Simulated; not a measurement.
# Cu2Hf2V2O8, PBE +U: a self-consistent calculation at fixed positions

Program: an electronic-structure code (development build), plane waves with its own PAW datasets. The cell is a known structure type with other elements put in, at an estimated volume. It was generated, and needn't be a real material.

## Input

Lengths are in Å, energies in eV and positions fractional. Keys for the starting density, mixing and convergence are left out.

```yaml
crystal:
  lattice:
    - [2.96387421, 4.51059918, 0.0]
    - [2.96387421, -4.51059918, 0.0]
    - [0.0, 0.0, -6.56590107]
  atoms:
    - { symbol: Cu, position: [0.3223, 0.6777, 0.25], spin: 1.0 }
    - { symbol: Cu, position: [0.6777, 0.3223, 0.75], spin: 1.0 }
    - { symbol: Hf, position: [0.0, 0.0, 0.5] }
    - { symbol: Hf, position: [0.0, 0.0, 0.0] }
    - { symbol: V, position: [0.64184, 0.35816, 0.25], spin: -2.0 }
    - { symbol: V, position: [0.35816, 0.64184, 0.75], spin: -2.0 }
    - { symbol: O, position: [0.7221, 0.7725, 0.75] }
    - { symbol: O, position: [0.2779, 0.2275, 0.25] }
    - { symbol: O, position: [0.7725, 0.7221, 0.25] }
    - { symbol: O, position: [0.2275, 0.2779, 0.75] }
    - { symbol: O, position: [0.2438, 0.7562, 0.5375] }
    - { symbol: O, position: [0.7562, 0.2438, 0.0375] }
    - { symbol: O, position: [0.7562, 0.2438, 0.4625] }
    - { symbol: O, position: [0.2438, 0.7562, 0.9625] }
kpoints:
  mp_grid: { grid: [4, 4, 3], shift: [0.0, 0.0, 0.5] }
magnetization:
  spin_polarized: true
scf:
  occupations: { method: fermi_dirac }
hamiltonian:
  pseudopotentials: { kind: paw }
  xc: pbe
  hubbard:
    projectors: all-electron-ortho-atomic
    sites:
      - { species: Cu, l: d, u_eff: 3.22 }
      - { species: V, l: d, u_eff: 2.75 }
basis:
  ecutwfc: 420
```

## Result

- Free energy: -55060.4987 eV per cell, -3932.8928 eV per atom (its zero depends on the PAW datasets)
- Energy extrapolated to zero smearing: -55060.4512 eV per cell
- Valence electrons: 164
- k-points at the start of the run: 14
- Spin: collinear
- Total spin moment of the cell: about -4.0 μB

Electrons near each atom are the smooth valence density's integral over a sphere (radii in Å: Cu 1.40, Hf 1.40, V 1.40, O 0.95). The spheres may overlap, only waves up to 11 Å⁻¹ are summed, and the values aren't ionic charges. The spin moments are the program's own, from other spheres that don't overlap.

| Atom | Electrons | Spin moment, μB |
|---|---|---|
| Cu 1 | 18.51 | 0.00 |
| Cu 2 | 18.51 | 0.00 |
| Hf 3 | 23.89 | -0.11 |
| Hf 4 | 23.89 | -0.11 |
| V 5 | 14.21 | -1.18 |
| V 6 | 14.21 | -1.18 |
| O 7 | 5.76 | 0.00 |
| O 8 | 5.76 | 0.00 |
| O 9 | 5.76 | 0.00 |
| O 10 | 5.76 | 0.00 |
| O 11 | 5.77 | 0.02 |
| O 12 | 5.77 | 0.02 |
| O 13 | 5.77 | 0.02 |
| O 14 | 5.77 | 0.02 |

Long-wave Fourier components of the smooth valence density, as its integral over the cell times exp(-iG·r), in electrons:

| h k l | d, Å | Re | Im |
|---|---|---|---|
| 0 1 0 | 4.954 | 15.7 | 0.00 |
| 1 0 0 | 4.954 | 15.7 | 0.00 |
| 1 -1 0 | 4.511 | 16.0 | 0.00 |
| 0 1 1 | 3.955 | 9.03 | 0.00 |
| 0 1 -1 | 3.955 | -9.03 | 0.00 |
| 1 0 1 | 3.955 | -9.03 | 0.00 |
| 1 0 -1 | 3.955 | 9.03 | 0.00 |
| 1 -1 1 | 3.718 | 0.68 | 0.00 |
| 1 -1 -1 | 3.718 | -0.68 | 0.00 |
| 0 0 2 | 3.283 | -13.5 | 0.00 |
| 1 1 0 | 2.964 | 79.7 | 0.00 |
| 0 1 2 | 2.737 | 55.5 | 0.00 |
| 0 1 -2 | 2.737 | 55.5 | 0.00 |
| 1 0 2 | 2.737 | 55.5 | 0.00 |

This state isn't known to be the ground state.
